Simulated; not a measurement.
# Cl4Se4Nb2, PBE: a self-consistent calculation at fixed positions

Program: an electronic-structure code (development build), plane waves with its own PAW datasets. The cell matches entry 1522780 of the Crystallography Open Database, at 0.982 times its volume per atom.

## Input

Lengths are in Å, energies in eV and positions fractional. Keys for the starting density, mixing and convergence are left out.

```yaml
crystal:
  lattice:
    - [6.31118, 0.0, 0.0]
    - [-3.151296, 5.682755, 0.0]
    - [-2.627309, 1.776622, 6.482307]
  atoms:
    - { symbol: Cl, position: [0.5747, 0.3522, 0.2157] }
    - { symbol: Cl, position: [0.4253, 0.6478, 0.7843] }
    - { symbol: Se, position: [0.9165, 0.1049, 0.6679] }
    - { symbol: Se, position: [0.0835, 0.8951, 0.3321] }
    - { symbol: Cl, position: [0.1603, 0.5113, 0.2164] }
    - { symbol: Cl, position: [0.8397, 0.4887, 0.7836] }
    - { symbol: Se, position: [0.2673, 0.0465, 0.8542] }
    - { symbol: Se, position: [0.7327, 0.9535, 0.1458] }
    - { symbol: Nb, position: [0.129, 0.2601, 0.9997] }
    - { symbol: Nb, position: [0.871, 0.7399, 0.0003] }
kpoints:
  mp_grid: { grid: [4, 4, 3], shift: [0.5, 0.0, 0.5] }
magnetization:
  spin_polarized: false
scf:
  occupations: { method: fermi_dirac }
  lower_state_search: "off"
hamiltonian:
  pseudopotentials: { kind: paw }
  xc: pbe
basis:
  ecutwfc: 420
```

## Result

- Free energy: -35308.1088 eV per cell, -3530.8109 eV per atom (its zero depends on the PAW datasets)
- Energy extrapolated to zero smearing: -35308.1067 eV per cell
- Valence electrons: 118
- k-points at the start of the run: 24
- Spin: not polarised

Electrons near each atom are the smooth valence density's integral over a sphere (radii in Å: Cl 1.28, Se 1.40, Nb 1.40). The spheres may overlap, only waves up to 11 Å⁻¹ are summed, and the values aren't ionic charges.

| Atom | Electrons |
|---|---|
| Cl 1 | 6.25 |
| Cl 2 | 6.25 |
| Se 3 | 15.15 |
| Se 4 | 15.15 |
| Cl 5 | 6.25 |
| Cl 6 | 6.25 |
| Se 7 | 15.18 |
| Se 8 | 15.18 |
| Nb 9 | 11.40 |
| Nb 10 | 11.40 |

Long-wave Fourier components of the smooth valence density, as the integral over the cell of the density times exp(-iG·r), in electrons:

| h k l | d, Å | Re | Im |
|---|---|---|---|
| 0 0 1 | 6.482 | 30.5 | 0.00 |
| 0 1 0 | 5.481 | 29.4 | 0.00 |
| 1 0 0 | 5.389 | 31.3 | 0.00 |
| 1 -1 -1 | 5.184 | 13.3 | 0.00 |
| 1 -1 0 | 4.958 | 24.3 | 0.00 |
| 0 1 1 | 4.867 | 13.4 | 0.00 |
| 1 0 -1 | 4.670 | -6.13 | 0.00 |
| 1 0 1 | 3.763 | 4.10 | 0.00 |
| 0 1 -1 | 3.728 | -11.3 | 0.00 |
| 1 -1 -2 | 3.506 | -32.3 | 0.00 |
| 1 -1 1 | 3.302 | 5.85 | 0.00 |
| 1 1 0 | 3.248 | 6.09 | 0.00 |
| 1 -2 -1 | 3.242 | 3.86 | 0.00 |
| 0 0 2 | 3.241 | -17.1 | 0.00 |

This state isn't known to be the ground state.
